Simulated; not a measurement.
# KBaSb4, PBE: a self-consistent calculation at fixed positions

Program: an electronic-structure code (development build), plane waves with its own PAW datasets. The cell is a crystal's, with a point defect. It was generated, and needn't be a real material.

## Input

Lengths are in Å, energies in eV and positions fractional. Keys for the starting density, mixing and convergence are left out.

```yaml
crystal:
  lattice:
    - [5.028005, 0.00989, -0.080181]
    - [0.008323, 4.120112, 0.054215]
    - [-1.977975, 0.111374, 9.17101]
  atoms:
    - { symbol: K, position: [0.406315, 0.233236, 0.284855] }
    - { symbol: Ba, position: [0.550967, 0.72405, 0.6992] }
    - { symbol: Sb, position: [0.837274, 0.26217, 0.040745] }
    - { symbol: Sb, position: [0.135703, 0.752562, 0.992184] }
    - { symbol: Sb, position: [0.060723, 0.248982, 0.589078] }
    - { symbol: Sb, position: [0.977716, 0.812073, 0.417641] }
kpoints:
  mp_grid: { grid: [4, 5, 2], shift: [0.5, 0.0, 0.0] }
magnetization:
  spin_polarized: false
scf:
  occupations: { method: fermi_dirac }
  lower_state_search: "off"
hamiltonian:
  pseudopotentials: { kind: paw }
  xc: pbe
basis:
  ecutwfc: 420
```

## Result

- Free energy: -33426.1040 eV per cell, -5571.0173 eV per atom (its zero depends on the PAW datasets)
- Energy extrapolated to zero smearing: -33426.0608 eV per cell
- Valence electrons: 79
- k-points at the start of the run: 20
- Spin: not polarised

Electrons near each atom are the smooth valence density's integral over a sphere (radii in Å: K 1.40, Ba 1.40, Sb 1.40). The spheres may overlap, only waves up to 11 Å⁻¹ are summed, and the values aren't ionic charges.

| Atom | Electrons |
|---|---|
| K 1 | 7.92 |
| Ba 2 | 7.44 |
| Sb 3 | 13.22 |
| Sb 4 | 13.23 |
| Sb 5 | 13.43 |
| Sb 6 | 13.37 |

Long-wave Fourier components of the smooth valence density, as its integral over the cell times exp(-iG·r), in electrons:

| h k l | d, Å | Re | Im |
|---|---|---|---|
| 0 0 1 | 9.136 | -1.01 | -2.18 |
| 1 0 0 | 4.898 | 25.4 | -3.46 |
| 1 0 -1 | 4.792 | -3.31 | 4.58 |
| 0 0 2 | 4.568 | 21.8 | -5.74 |
| 0 1 0 | 4.119 | 3.41 | -1.79 |
| 1 0 1 | 3.959 | -1.86 | 2.53 |
| 1 0 -2 | 3.797 | 26.7 | 1.93 |
| 0 1 1 | 3.792 | -7.13 | -2.53 |
| 0 1 -1 | 3.719 | -1.00 | 3.67 |
| 1 1 0 | 3.167 | 9.59 | 1.30 |
| 1 -1 0 | 3.138 | -2.79 | -2.81 |
| 1 -1 -1 | 3.130 | -8.19 | -3.02 |
| 1 1 -1 | 3.117 | 1.40 | 2.26 |
| 0 1 2 | 3.099 | -15.4 | 7.22 |

This state isn't known to be the ground state.
